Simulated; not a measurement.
# YV2O8K3, PBE: a self-consistent calculation at fixed positions

Program: an electronic-structure code (development build), plane waves with its own PAW datasets. The cell is strained, with displaced atoms. It was generated, and needn't be a real material.

## Input

Lengths are in Å, energies in eV and positions fractional. Keys for the starting density, mixing and convergence are left out.

```yaml
crystal:
  lattice:
    - [5.93661587, 0.08259255, -0.0419191]
    - [-2.89678064, 5.0878583, -0.07193345]
    - [-0.05430926, -0.13896774, 7.82664331]
  atoms:
    - { symbol: "Y", position: [0.01442382, 0.98985735, 0.47720733], spin: 0.0 }
    - { symbol: V, position: [0.65602563, 0.34476041, 0.74974441], spin: 2.0 }
    - { symbol: V, position: [0.3413346, 0.6702759, 0.26630313], spin: 2.0 }
    - { symbol: O, position: [0.67754165, 0.35126461, 0.9565008], spin: 0.0 }
    - { symbol: O, position: [0.31927775, 0.66287504, 0.0608799], spin: 0.0 }
    - { symbol: O, position: [0.32262813, 0.18740706, 0.67917934], spin: 0.0 }
    - { symbol: O, position: [0.8210155, 0.16689287, 0.66466638], spin: 0.0 }
    - { symbol: O, position: [0.83007672, 0.65240036, 0.68390142], spin: 0.0 }
    - { symbol: O, position: [0.16382546, 0.35607405, 0.3272459], spin: 0.0 }
    - { symbol: O, position: [0.17266039, 0.81681338, 0.33021063], spin: 0.0 }
    - { symbol: O, position: [0.64598889, 0.82828883, 0.32372925], spin: 0.0 }
    - { symbol: K, position: [0.68369768, 0.33937658, 0.30195097], spin: 0.0 }
    - { symbol: K, position: [0.32797174, 0.68033849, 0.70723333], spin: 0.0 }
    - { symbol: K, position: [0.0224666, 0.01245417, 0.98621664], spin: 0.0 }
kpoints:
  mp_grid: { grid: [4, 4, 3], shift: [0.5, 0.5, 0.5] }
magnetization:
  spin_polarized: true
scf:
  occupations: { method: fermi_dirac }
hamiltonian:
  pseudopotentials: { kind: paw }
  xc: pbe
basis:
  ecutwfc: 420
```

## Result

- Free energy: -18841.5533 eV per cell, -1345.8252 eV per atom (its zero depends on the PAW datasets)
- Energy extrapolated to zero smearing: -18841.5533 eV per cell
- Valence electrons: 112
- k-points at the start of the run: 24
- Spin: collinear, with every site's spin moment under 0.01 μB

Electrons near each atom are the smooth valence density's integral over a sphere (radii in Å: Y 1.40, V 1.40, O 0.95, K 1.40). The spheres may overlap, only waves up to 11 Å⁻¹ are summed, and the values aren't ionic charges.

| Atom | Electrons |
|---|---|
| Y 1 | 9.12 |
| V 2 | 14.64 |
| V 3 | 15.74 |
| O 4 | 5.73 |
| O 5 | 5.74 |
| O 6 | 5.69 |
| O 7 | 5.62 |
| O 8 | 5.73 |
| O 9 | 5.76 |
| O 10 | 5.85 |
| O 11 | 5.83 |
| K 12 | 7.85 |
| K 13 | 7.84 |
| K 14 | 7.79 |

Long-wave Fourier components of the smooth valence density, as its integral over the cell times exp(-iG·r), in electrons:

| h k l | d, Å | Re | Im |
|---|---|---|---|
| 0 0 1 | 7.822 | -12.3 | -0.84 |
| 1 0 0 | 5.198 | -2.95 | -2.02 |
| 0 1 0 | 5.125 | -5.86 | 1.29 |
| 1 -1 0 | 5.076 | -4.17 | -1.29 |
| 1 0 -1 | 4.390 | 12.0 | 0.95 |
| 0 1 -1 | 4.359 | -24.1 | -0.90 |
| 1 0 1 | 4.271 | -22.2 | 0.17 |
| 1 -1 1 | 4.270 | 15.7 | 1.25 |
| 1 -1 -1 | 4.246 | -24.1 | -3.97 |
| 0 1 1 | 4.219 | 12.6 | -1.59 |
| 0 0 2 | 3.911 | -26.4 | 4.90 |
| 1 0 -2 | 3.171 | 19.7 | -2.06 |
| 0 1 -2 | 3.164 | 17.8 | -2.76 |
| 1 -1 2 | 3.107 | 18.1 | -0.30 |

This state isn't known to be the ground state.
